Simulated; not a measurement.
# Au4Br4, a composed functional: a self-consistent calculation at fixed positions

Program: an electronic-structure code (development build), plane waves with its own PAW datasets. The cell matches entry 1510609 of the Crystallography Open Database, at 1.018 times its volume per atom.

## Input

Lengths are in Å, energies in eV and positions fractional. Keys for the starting density, mixing and convergence are left out.

```yaml
crystal:
  lattice:
    - [-3.490184, 3.490184, 4.652909]
    - [3.490184, -3.490184, 4.652909]
    - [3.490184, 3.490184, -4.652909]
  atoms:
    - { symbol: Au, position: [0.0, 0.0, 0.0] }
    - { symbol: Au, position: [0.0, 0.5, 0.0] }
    - { symbol: Au, position: [0.5, 0.0, 0.5] }
    - { symbol: Au, position: [0.0, 0.0, 0.5] }
    - { symbol: Br, position: [0.43, 0.18, 0.25] }
    - { symbol: Br, position: [0.18, 0.43, 0.75] }
    - { symbol: Br, position: [0.57, 0.82, 0.75] }
    - { symbol: Br, position: [0.82, 0.57, 0.25] }
kpoints:
  mp_grid: { grid: [3, 3, 4], shift: [0.0, 0.0, 0.5] }
magnetization:
  spin_polarized: false
scf:
  occupations: { method: fermi_dirac }
  lower_state_search: "off"
hamiltonian:
  pseudopotentials: { kind: paw }
  xc:
    exchange: { pbe: { weight: 1.0, kappa: 0.684, mu: 0.2406 } }
    correlation: pbe
basis:
  ecutwfc: 420
```

## Result

- Free energy: -63876.7286 eV per cell, -7984.5911 eV per atom (its zero depends on the PAW datasets)
- Energy extrapolated to zero smearing: -63876.7286 eV per cell
- Valence electrons: 104
- k-points at the start of the run: 12
- Spin: not polarised

Electrons near each atom are the smooth valence density's integral over a sphere (radii in Å: Au 1.40, Br 1.40). The spheres may overlap, only waves up to 11 Å⁻¹ are summed, and the values aren't ionic charges.

| Atom | Electrons |
|---|---|
| Au 1 | 17.82 |
| Au 2 | 17.82 |
| Au 3 | 17.82 |
| Au 4 | 17.82 |
| Br 5 | 6.19 |
| Br 6 | 6.19 |
| Br 7 | 6.19 |
| Br 8 | 6.19 |

Long-wave Fourier components of the smooth valence density, as its integral over the cell times exp(-iG·r), in electrons:

| h k l | d, Å | Re | Im |
|---|---|---|---|
| 0 1 0 | 5.584 | 27.5 | 0.00 |
| 0 1 -1 | 5.584 | -27.5 | 0.00 |
| 1 0 0 | 5.584 | 27.5 | 0.00 |
| 1 0 -1 | 5.584 | 27.5 | 0.00 |
| 1 -1 1 | 3.490 | -14.1 | 0.00 |
| 1 -1 -1 | 3.490 | 14.1 | 0.00 |
| 0 2 -1 | 3.386 | 10.5 | 0.00 |
| 1 1 0 | 3.386 | -10.5 | 0.00 |
| 1 1 -2 | 3.386 | 10.5 | 0.00 |
| 2 0 -1 | 3.386 | -10.5 | 0.00 |
| 0 1 1 | 2.960 | -25.6 | 0.00 |
| 0 1 -2 | 2.960 | 25.6 | 0.00 |
| 1 0 1 | 2.960 | 25.6 | 0.00 |
| 1 0 -2 | 2.960 | 25.6 | 0.00 |

This state isn't known to be the ground state.
